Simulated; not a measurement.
# Pt6Rb2Ag, a composed functional: a self-consistent calculation at fixed positions

Program: an electronic-structure code (development build), plane waves with its own PAW datasets. The cell is a known structure type with other elements put in, at an estimated volume. It was generated, and needn't be a real material.

## Input

Lengths are in Å, energies in eV and positions fractional. Keys for the starting density, mixing and convergence are left out.

```yaml
crystal:
  lattice:
    - [6.525595, 0.0, 0.0]
    - [-3.262798, 5.651335, 0.0]
    - [0.0, 0.0, 5.106066]
  atoms:
    - { symbol: Pt, position: [0.167, 0.833, 0.206] }
    - { symbol: Pt, position: [0.167, 0.334, 0.206] }
    - { symbol: Pt, position: [0.666, 0.833, 0.206] }
    - { symbol: Pt, position: [0.833, 0.167, 0.794] }
    - { symbol: Pt, position: [0.334, 0.167, 0.794] }
    - { symbol: Pt, position: [0.833, 0.666, 0.794] }
    - { symbol: Rb, position: [0.3333, 0.6667, 0.691] }
    - { symbol: Rb, position: [0.6667, 0.3333, 0.309] }
    - { symbol: Ag, position: [0.0, 0.0, 0.0] }
kpoints:
  mp_grid: { grid: [2, 2, 3], shift: [0, 0, 0] }
magnetization:
  spin_polarized: false
scf:
  occupations: { method: gaussian, width: 0.0253 }
hamiltonian:
  pseudopotentials: { kind: paw }
  xc: { exchange: pbe, correlation: pbe, exx: { coeff: 0.249 } }
basis:
  ecutwfc: 420
```

## Result

The hybrid ran on the mesh above. Its free energy and density were then corrected to a 3×3×4 mesh, by adding the change that a PBE run showed between the two meshes.

- Free energy: -89248.8768 eV per cell, -9916.5419 eV per atom (its zero depends on the PAW datasets)
- Valence electrons: 145
- k-points at the start of the run: 6
- Spin: not polarised

Electrons near each atom are the smooth valence density's integral over a sphere (radii in Å: Pt 1.40, Rb 1.40, Ag 1.40). The spheres may overlap, only waves up to 11 Å⁻¹ are summed, and the values aren't ionic charges.

| Atom | Electrons |
|---|---|
| Pt 1 | 17.13 |
| Pt 2 | 17.12 |
| Pt 3 | 17.12 |
| Pt 4 | 17.13 |
| Pt 5 | 17.12 |
| Pt 6 | 17.12 |
| Rb 7 | 7.58 |
| Rb 8 | 7.58 |
| Ag 9 | 20.80 |

Long-wave Fourier components of the smooth valence density, as its integral over the cell times exp(-iG·r), in electrons:

| h k l | d, Å | Re | Im |
|---|---|---|---|
| 0 1 0 | 5.651 | 25.0 | 0.00 |
| 1 0 0 | 5.651 | 25.0 | 0.00 |
| 1 -1 0 | 5.651 | 25.0 | 0.00 |
| 0 0 1 | 5.106 | 36.0 | 0.00 |
| 0 1 1 | 3.789 | 32.8 | 0.00 |
| 0 1 -1 | 3.789 | 6.69 | 0.00 |
| 1 0 1 | 3.789 | 6.69 | 0.00 |
| 1 0 -1 | 3.789 | 32.8 | 0.00 |
| 1 -1 1 | 3.789 | 32.8 | 0.00 |
| 1 -1 -1 | 3.789 | 6.70 | 0.00 |
| 1 1 0 | 3.263 | -0.98 | 0.00 |
| 1 -2 0 | 3.263 | -0.99 | 0.00 |
| 2 -1 0 | 3.263 | -0.99 | 0.00 |
| 0 2 0 | 2.826 | -22.7 | 0.00 |

This state isn't known to be the ground state.
